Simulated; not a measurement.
# Be3Cu3, a composed functional: a self-consistent calculation at fixed positions

Program: an electronic-structure code (development build), plane waves with its own PAW datasets. The cell is a slab in vacuum. It was generated, and needn't be a real material.

## Input

Lengths are in Å, energies in eV and positions fractional. Keys for the starting density, mixing and convergence are left out.

```yaml
crystal:
  lattice:
    - [2.66119, 0.0, 0.0]
    - [0.0454, -2.679575, 0.0]
    - [0.0, 0.0, 23.71243412]
  atoms:
    - { symbol: Be, position: [0.940153, 0.02375, 0.35846172] }
    - { symbol: Be, position: [0.867613, 0.983407, 0.46541287] }
    - { symbol: Be, position: [0.971054, 0.988841, 0.58408559] }
    - { symbol: Cu, position: [0.498988, 0.499177, 0.41033113] }
    - { symbol: Cu, position: [0.466644, 0.544096, 0.52343758] }
    - { symbol: Cu, position: [0.404533, 0.422746, 0.64153828] }
kpoints:
  mp_grid: { grid: [7, 7, 1], shift: [0.5, 0.5, 0.0] }
magnetization:
  spin_polarized: false
scf:
  occupations: { method: fermi_dirac, width: 0.0947 }
  lower_state_search: "off"
hamiltonian:
  pseudopotentials: { kind: paw }
  xc:
    exchange: { pbe: { weight: 1.0, kappa: 0.552, mu: 0.1475 } }
    correlation: pbesol
efield:
  axis: 3
  dipole_correction: true
  amplitude: 0.03
basis:
  ecutwfc: 420
```

## Result

- Free energy: -20062.5883 eV per cell, -3343.7647 eV per atom (its zero depends on the PAW datasets)
- Energy extrapolated to zero smearing: -20062.5423 eV per cell
- Valence electrons: 63
- k-points at the start of the run: 25
- Spin: not polarised

Electrons near each atom are the smooth valence density's integral over a sphere (radii in Å: Be 1.31, Cu 1.40). The spheres may overlap, only waves up to 11 Å⁻¹ are summed, and the values aren't ionic charges.

| Atom | Electrons |
|---|---|
| Be 1 | 1.86 |
| Be 2 | 2.44 |
| Be 3 | 2.16 |
| Cu 4 | 19.19 |
| Cu 5 | 18.99 |
| Cu 6 | 18.56 |

Long-wave Fourier components of the smooth valence density, as the integral over the cell of the density times exp(-iG·r), in electrons:

| h k l | d, Å | Re | Im |
|---|---|---|---|
| 0 0 1 | 23.712 | -51.4 | 6.40 |
| 0 0 2 | 11.856 | 24.2 | -5.83 |
| 0 0 3 | 7.904 | 2.06 | -2.11 |
| 0 0 4 | 5.928 | -13.7 | 10.3 |
| 0 0 5 | 4.742 | 8.86 | -9.69 |
| 0 0 6 | 3.952 | 3.73 | -2.99 |
| 0 0 7 | 3.388 | -12.7 | 22.1 |
| 0 0 8 | 2.964 | 12.6 | -36.8 |
| 0 1 0 | 2.680 | -38.0 | -2.67 |
| 0 1 1 | 2.663 | 35.6 | -3.73 |
| 0 1 -1 | 2.663 | 27.0 | 4.38 |
| 1 0 0 | 2.661 | -37.5 | -10.1 |
| 1 0 1 | 2.644 | 37.6 | 3.84 |
| 1 0 -1 | 2.644 | 24.6 | 10.6 |

This state isn't known to be the ground state.
